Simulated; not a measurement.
# Tl3AsSe3, r2SCAN: a self-consistent calculation at fixed positions

Program: an electronic-structure code (development build), plane waves with its own PAW datasets. The cell is a known structure type with other elements put in, then strained and with its atoms displaced. It was generated, and needn't be a real material.

## Input

Lengths are in Å, energies in eV and positions fractional. Keys for the starting density, mixing and convergence are left out.

```yaml
crystal:
  lattice:
    - [6.3459, 0.128579, -0.087527]
    - [-1.611643, 6.141027, 0.013187]
    - [-1.859871, -2.369702, 5.602242]
  atoms:
    - { symbol: Tl, position: [0.03867, 0.031449, 0.623277] }
    - { symbol: Tl, position: [0.627919, 0.992909, 0.980817] }
    - { symbol: Tl, position: [0.996698, 0.574627, 0.963212] }
    - { symbol: As, position: [0.413857, 0.439971, 0.445658] }
    - { symbol: Se, position: [0.437002, 0.436044, 0.117276] }
    - { symbol: Se, position: [0.115105, 0.458507, 0.472078] }
    - { symbol: Se, position: [0.438159, 0.065533, 0.413974] }
kpoints:
  mp_grid: { grid: [3, 3, 3], shift: [0.5, 0.0, 0.5] }
magnetization:
  spin_polarized: false
scf:
  occupations: { method: fermi_dirac }
  lower_state_search: "off"
hamiltonian:
  pseudopotentials: { kind: paw }
  xc: r2scan
basis:
  ecutwfc: 500
```

## Result

- Free energy: -55675.1362 eV per cell, -7953.5909 eV per atom (its zero depends on the PAW datasets)
- Energy extrapolated to zero smearing: -55675.1341 eV per cell
- Valence electrons: 102
- k-points at the start of the run: 14
- Spin: not polarised

Electrons near each atom are the smooth valence density's integral over a sphere (radii in Å: Tl 1.40, As 1.40, Se 1.40). The spheres may overlap, only waves up to 11 Å⁻¹ are summed, and the values aren't ionic charges.

| Atom | Electrons |
|---|---|
| Tl 1 | 11.18 |
| Tl 2 | 11.13 |
| Tl 3 | 11.14 |
| As 4 | 14.91 |
| Se 5 | 15.23 |
| Se 6 | 15.48 |
| Se 7 | 15.00 |

Long-wave Fourier components of the smooth valence density, as the integral over the cell of the density times exp(-iG·r), in electrons:

| h k l | d, Å | Re | Im |
|---|---|---|---|
| 0 1 0 | 5.692 | -14.5 | -16.5 |
| 1 0 0 | 5.639 | -13.4 | -21.6 |
| 0 0 1 | 5.573 | -14.8 | -12.6 |
| 1 0 -1 | 5.144 | 6.82 | -0.48 |
| 0 1 -1 | 5.085 | 6.52 | 0.58 |
| 1 -1 0 | 4.986 | 3.62 | 5.85 |
| 1 1 -1 | 3.882 | -8.90 | 1.37 |
| 1 -1 -1 | 3.754 | -4.22 | 1.18 |
| 1 -1 1 | 3.679 | -7.68 | -4.41 |
| 1 1 0 | 3.442 | -13.3 | 28.0 |
| 0 1 1 | 3.381 | -8.33 | 23.7 |
| 1 0 1 | 3.343 | -9.77 | 40.6 |
| 2 0 -1 | 3.067 | -18.2 | 2.45 |
| 0 2 -1 | 3.059 | -18.4 | 4.70 |

This state isn't known to be the ground state.
